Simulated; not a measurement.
# In4N4, r2SCAN: a self-consistent calculation at fixed positions

Program: an electronic-structure code (development build), plane waves with its own PAW datasets. The cell is a known structure type with other elements put in, at an estimated volume, with no exact symmetry. It was generated, and needn't be a real material.

## Input

Lengths are in Å, energies in eV and positions fractional. Keys for the starting density, mixing and convergence are left out.

```yaml
crystal:
  lattice:
    - [5.14583297, 2.97308732, 0.01275247]
    - [-1.71153046, 2.96659617, -0.00544493]
    - [0.01466104, -0.00166675, 5.52159405]
  atoms:
    - { symbol: In, position: [0.161733, 0.507322, 0.993273] }
    - { symbol: In, position: [0.666422, 0.999303, 0.990195] }
    - { symbol: In, position: [0.340561, 0.007164, 0.508281] }
    - { symbol: In, position: [0.825133, 0.521403, 0.508154] }
    - { symbol: "N", position: [0.174494, 0.505844, 0.391915] }
    - { symbol: "N", position: [0.66176, 0.991199, 0.373882] }
    - { symbol: "N", position: [0.322136, 0.004367, 0.882526] }
    - { symbol: "N", position: [0.842418, 0.500019, 0.887717] }
kpoints:
  mp_grid: { grid: [3, 5, 3], shift: [0.0, 0.0, 0.5] }
magnetization:
  spin_polarized: false
scf:
  occupations: { method: fermi_dirac }
  lower_state_search: "off"
hamiltonian:
  pseudopotentials: { kind: paw }
  xc: r2scan
basis:
  ecutwfc: 500
```

## Result

- Free energy: -23986.2587 eV per cell, -2998.2823 eV per atom (its zero depends on the PAW datasets)
- Energy extrapolated to zero smearing: -23986.2585 eV per cell
- Valence electrons: 72
- k-points at the start of the run: 23
- Spin: not polarised

Electrons near each atom are the smooth valence density's integral over a sphere (radii in Å: In 1.40, N 1.02). The spheres may overlap, only waves up to 11 Å⁻¹ are summed, and the values aren't ionic charges.

| Atom | Electrons |
|---|---|
| In 1 | 12.02 |
| In 2 | 11.89 |
| In 3 | 12.03 |
| In 4 | 11.88 |
| N 5 | 4.96 |
| N 6 | 5.02 |
| N 7 | 5.04 |
| N 8 | 5.07 |

Long-wave Fourier components of the smooth valence density, as the integral over the cell of the density times exp(-iG·r), in electrons:

| h k l | d, Å | Re | Im |
|---|---|---|---|
| 1 0 0 | 5.943 | -0.44 | 0.17 |
| 0 0 1 | 5.521 | 0.05 | 2.08 |
| 1 0 1 | 4.054 | 1.74 | 0.48 |
| 1 0 -1 | 4.037 | 1.17 | -0.53 |
| 0 1 0 | 3.425 | 0.08 | 1.41 |
| 2 0 0 | 2.971 | -21.9 | -0.33 |
| 1 1 0 | 2.968 | -23.1 | 0.71 |
| 1 -1 0 | 2.967 | -21.0 | -0.88 |
| 0 1 -1 | 2.915 | -0.12 | -0.53 |
| 0 1 1 | 2.906 | 0.35 | -0.63 |
| 0 0 2 | 2.761 | 29.4 | 13.1 |
| 2 0 1 | 2.621 | -6.66 | -16.0 |
| 1 -1 1 | 2.619 | 5.73 | 14.6 |
| 1 1 -1 | 2.615 | -6.18 | 15.2 |

This state isn't known to be the ground state.
